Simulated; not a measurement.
# Y4F4S4, PBE: a self-consistent calculation at fixed positions

Program: an electronic-structure code (development build), plane waves with its own PAW datasets. The cell is strained, with displaced atoms. It was generated, and needn't be a real material.

## Input

Lengths are in Å, energies in eV and positions fractional. Keys for the starting density, mixing and convergence are left out.

```yaml
crystal:
  lattice:
    - [3.992737, -0.054642, -0.007435]
    - [-2.04369, 3.439533, -0.039182]
    - [-0.030553, -0.203572, 16.602496]
  atoms:
    - { symbol: "Y", position: [0.996325, 0.039236, 0.003992] }
    - { symbol: "Y", position: [0.968938, 0.999639, 0.497909] }
    - { symbol: F, position: [0.012669, 0.997773, 0.256265] }
    - { symbol: F, position: [0.907078, 0.950149, 0.75673] }
    - { symbol: "Y", position: [0.36707, 0.721196, 0.252292] }
    - { symbol: "Y", position: [0.630305, 0.23473, 0.749736] }
    - { symbol: F, position: [0.360449, 0.634169, 0.748101] }
    - { symbol: F, position: [0.651335, 0.287172, 0.251793] }
    - { symbol: S, position: [0.323382, 0.684213, 0.083296] }
    - { symbol: S, position: [0.669164, 0.324247, 0.580723] }
    - { symbol: S, position: [0.284577, 0.642498, 0.410225] }
    - { symbol: S, position: [0.641929, 0.269196, 0.918783] }
kpoints:
  mp_grid: { grid: [5, 5, 1], shift: [0.5, 0.0, 0.5] }
magnetization:
  spin_polarized: false
scf:
  occupations: { method: fermi_dirac }
  lower_state_search: "off"
hamiltonian:
  pseudopotentials: { kind: paw }
  xc: pbe
basis:
  ecutwfc: 420
```

## Result

- Free energy: -22258.2451 eV per cell, -1854.8538 eV per atom (its zero depends on the PAW datasets)
- Energy extrapolated to zero smearing: -22258.2451 eV per cell
- Valence electrons: 96
- k-points at the start of the run: 13
- Spin: not polarised

Electrons near each atom are the smooth valence density's integral over a sphere (radii in Å: Y 1.40, F 0.96, S 1.32). The spheres may overlap, only waves up to 11 Å⁻¹ are summed, and the values aren't ionic charges.

| Atom | Electrons |
|---|---|
| Y 1 | 9.00 |
| Y 2 | 8.92 |
| F 3 | 6.78 |
| F 4 | 6.83 |
| Y 5 | 9.13 |
| Y 6 | 9.09 |
| F 7 | 6.81 |
| F 8 | 6.82 |
| S 9 | 5.51 |
| S 10 | 5.48 |
| S 11 | 5.49 |
| S 12 | 5.48 |

Long-wave Fourier components of the smooth valence density, as its integral over the cell times exp(-iG·r), in electrons:

| h k l | d, Å | Re | Im |
|---|---|---|---|
| 0 0 1 | 16.599 | -0.18 | -0.77 |
| 0 0 2 | 8.299 | -16.2 | 1.38 |
| 0 0 3 | 5.533 | 1.34 | -0.90 |
| 0 0 4 | 4.150 | 44.5 | -3.11 |
| 1 -1 0 | 3.487 | 1.50 | 6.42 |
| 1 -1 1 | 3.419 | 0.80 | 2.42 |
| 0 1 0 | 3.410 | 12.2 | -1.61 |
| 1 -1 -1 | 3.407 | -1.64 | -0.81 |
| 1 0 0 | 3.404 | 1.45 | 3.49 |
| 0 1 -1 | 3.357 | -4.26 | -0.71 |
| 1 0 -1 | 3.345 | 7.96 | 1.32 |
| 1 0 1 | 3.324 | -9.47 | -3.12 |
| 0 1 1 | 3.324 | 6.96 | -1.89 |
| 0 0 5 | 3.320 | -0.87 | -0.16 |

This state isn't known to be the ground state.
